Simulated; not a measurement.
# Zn2In4S8, a composed functional: a self-consistent calculation at fixed positions

Program: an electronic-structure code (development build), plane waves with its own PAW datasets. The cell is a known structure type with other elements put in, then strained and with its atoms displaced. It was generated, and needn't be a real material.

## Input

Lengths are in Å, energies in eV and positions fractional. Keys for the starting density, mixing and convergence are left out.

```yaml
crystal:
  lattice:
    - [-0.028721, 5.4761, 5.312306]
    - [5.479908, -0.005557, 5.289141]
    - [5.530622, 5.50365, -0.056271]
  atoms:
    - { symbol: Zn, position: [0.032104, 0.003555, 0.977848] }
    - { symbol: Zn, position: [0.249479, 0.250392, 0.260374] }
    - { symbol: In, position: [0.647611, 0.567931, 0.65778] }
    - { symbol: In, position: [0.144528, 0.629779, 0.675535] }
    - { symbol: In, position: [0.615073, 0.588724, 0.130249] }
    - { symbol: In, position: [0.638498, 0.11581, 0.591281] }
    - { symbol: S, position: [0.420565, 0.362948, 0.384912] }
    - { symbol: S, position: [0.402102, 0.839191, 0.871085] }
    - { symbol: S, position: [0.395206, 0.405522, 0.84184] }
    - { symbol: S, position: [0.862339, 0.376325, 0.86255] }
    - { symbol: S, position: [0.865396, 0.32588, 0.39372] }
    - { symbol: S, position: [0.820368, 0.876424, 0.87876] }
    - { symbol: S, position: [0.41251, 0.837114, 0.375635] }
    - { symbol: S, position: [0.847697, 0.818559, 0.42251] }
kpoints:
  mp_grid: { grid: [3, 3, 3], shift: [0.5, 0.0, 0.5] }
magnetization:
  spin_polarized: false
scf:
  occupations: { method: fermi_dirac }
  lower_state_search: "off"
hamiltonian:
  pseudopotentials: { kind: paw }
  xc:
    exchange: { pbe: { weight: 1.0, kappa: 0.857, mu: 0.1151 } }
    correlation: lda
basis:
  ecutwfc: 420
```

## Result

- Free energy: -36051.9948 eV per cell, -2575.1425 eV per atom (its zero depends on the PAW datasets)
- Energy extrapolated to zero smearing: -36051.9945 eV per cell
- Valence electrons: 124
- k-points at the start of the run: 14
- Spin: not polarised

Electrons near each atom are the smooth valence density's integral over a sphere (radii in Å: Zn 1.40, In 1.40, S 1.32). The spheres may overlap, only waves up to 11 Å⁻¹ are summed, and the values aren't ionic charges.

| Atom | Electrons |
|---|---|
| Zn 1 | 11.03 |
| Zn 2 | 10.94 |
| In 3 | 11.78 |
| In 4 | 11.43 |
| In 5 | 11.53 |
| In 6 | 11.62 |
| S 7 | 5.53 |
| S 8 | 5.36 |
| S 9 | 5.56 |
| S 10 | 5.46 |
| S 11 | 5.42 |
| S 12 | 5.29 |
| S 13 | 5.27 |
| S 14 | 5.32 |

Long-wave Fourier components of the smooth valence density, as its integral over the cell times exp(-iG·r), in electrons:

| h k l | d, Å | Re | Im |
|---|---|---|---|
| 0 0 1 | 6.340 | -5.61 | 10.6 |
| 1 0 0 | 6.297 | -9.86 | 8.32 |
| 0 1 0 | 6.261 | -10.3 | 2.33 |
| 1 1 1 | 6.252 | -4.09 | -5.36 |
| 0 1 1 | 5.519 | -7.14 | 1.94 |
| 1 0 1 | 5.492 | 1.25 | -0.93 |
| 1 1 0 | 5.328 | 7.74 | -2.70 |
| 1 1 2 | 3.901 | 16.0 | -2.08 |
| 1 -1 0 | 3.886 | 17.7 | -2.09 |
| 1 0 -1 | 3.862 | 18.2 | -7.93 |
| 0 1 -1 | 3.836 | 18.0 | 6.93 |
| 2 1 1 | 3.813 | 20.3 | 6.15 |
| 1 2 1 | 3.806 | 16.2 | -4.89 |
| 0 1 2 | 3.335 | 26.8 | 16.6 |

This state isn't known to be the ground state.
